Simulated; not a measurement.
# Sn2Sr4, a composed functional: a self-consistent calculation at fixed positions

Program: an electronic-structure code (development build), plane waves with its own PAW datasets. The cell is a known structure type with other elements put in, then strained and with its atoms displaced. It was generated, and needn't be a real material.

## Input

Lengths are in Å, energies in eV and positions fractional. Keys for the starting density, mixing and convergence are left out.

```yaml
crystal:
  lattice:
    - [2.760859, 4.802049, -0.026091]
    - [-2.732795, 4.785847, -0.010956]
    - [-0.018927, -0.026749, 6.996737]
  atoms:
    - { symbol: Sn, position: [0.344374, 0.313432, 0.22287] }
    - { symbol: Sn, position: [0.665391, 0.727971, 0.79312] }
    - { symbol: Sr, position: [0.000824, 0.991305, 0.019774] }
    - { symbol: Sr, position: [0.921205, 0.057415, 0.455851] }
    - { symbol: Sr, position: [0.315785, 0.273739, 0.740711] }
    - { symbol: Sr, position: [0.651231, 0.682068, 0.251593] }
kpoints:
  mp_grid: { grid: [4, 4, 3], shift: [0.0, 0.5, 0.0] }
magnetization:
  spin_polarized: false
scf:
  occupations: { method: fermi_dirac }
  lower_state_search: "off"
hamiltonian:
  pseudopotentials: { kind: paw }
  xc: { exchange: { slater: 0.78, rpbe: 0.22 }, correlation: pbesol }
basis:
  ecutwfc: 420
```

## Result

- Free energy: -25524.5767 eV per cell, -4254.0961 eV per atom (its zero depends on the PAW datasets)
- Energy extrapolated to zero smearing: -25524.5550 eV per cell
- Valence electrons: 68
- k-points at the start of the run: 24
- Spin: not polarised

Electrons near each atom are the smooth valence density's integral over a sphere (radii in Å: Sn 1.40, Sr 1.40). The spheres may overlap, only waves up to 11 Å⁻¹ are summed, and the values aren't ionic charges.

| Atom | Electrons |
|---|---|
| Sn 1 | 12.40 |
| Sn 2 | 12.41 |
| Sr 3 | 8.12 |
| Sr 4 | 8.11 |
| Sr 5 | 8.20 |
| Sr 6 | 8.17 |

Long-wave Fourier components of the smooth valence density, as the integral over the cell of the density times exp(-iG·r), in electrons:

| h k l | d, Å | Re | Im |
|---|---|---|---|
| 0 0 1 | 6.997 | 5.20 | -3.58 |
| 1 1 0 | 4.794 | -10.5 | 1.36 |
| 1 0 0 | 4.779 | -5.72 | 2.90 |
| 0 1 0 | 4.755 | 3.65 | -1.83 |
| 1 1 -1 | 3.969 | -8.64 | 5.79 |
| 1 0 -1 | 3.962 | 4.15 | -1.15 |
| 1 1 1 | 3.941 | 3.69 | -7.51 |
| 0 1 1 | 3.934 | -8.22 | 5.57 |
| 0 1 -1 | 3.931 | 7.44 | 1.89 |
| 1 0 1 | 3.930 | -6.55 | -2.04 |
| 0 0 2 | 3.498 | -17.7 | 2.66 |
| 1 1 -2 | 2.836 | 17.9 | 0.27 |
| 1 0 -2 | 2.834 | 26.1 | 1.98 |
| 0 1 2 | 2.819 | 7.55 | 1.06 |

This state isn't known to be the ground state.
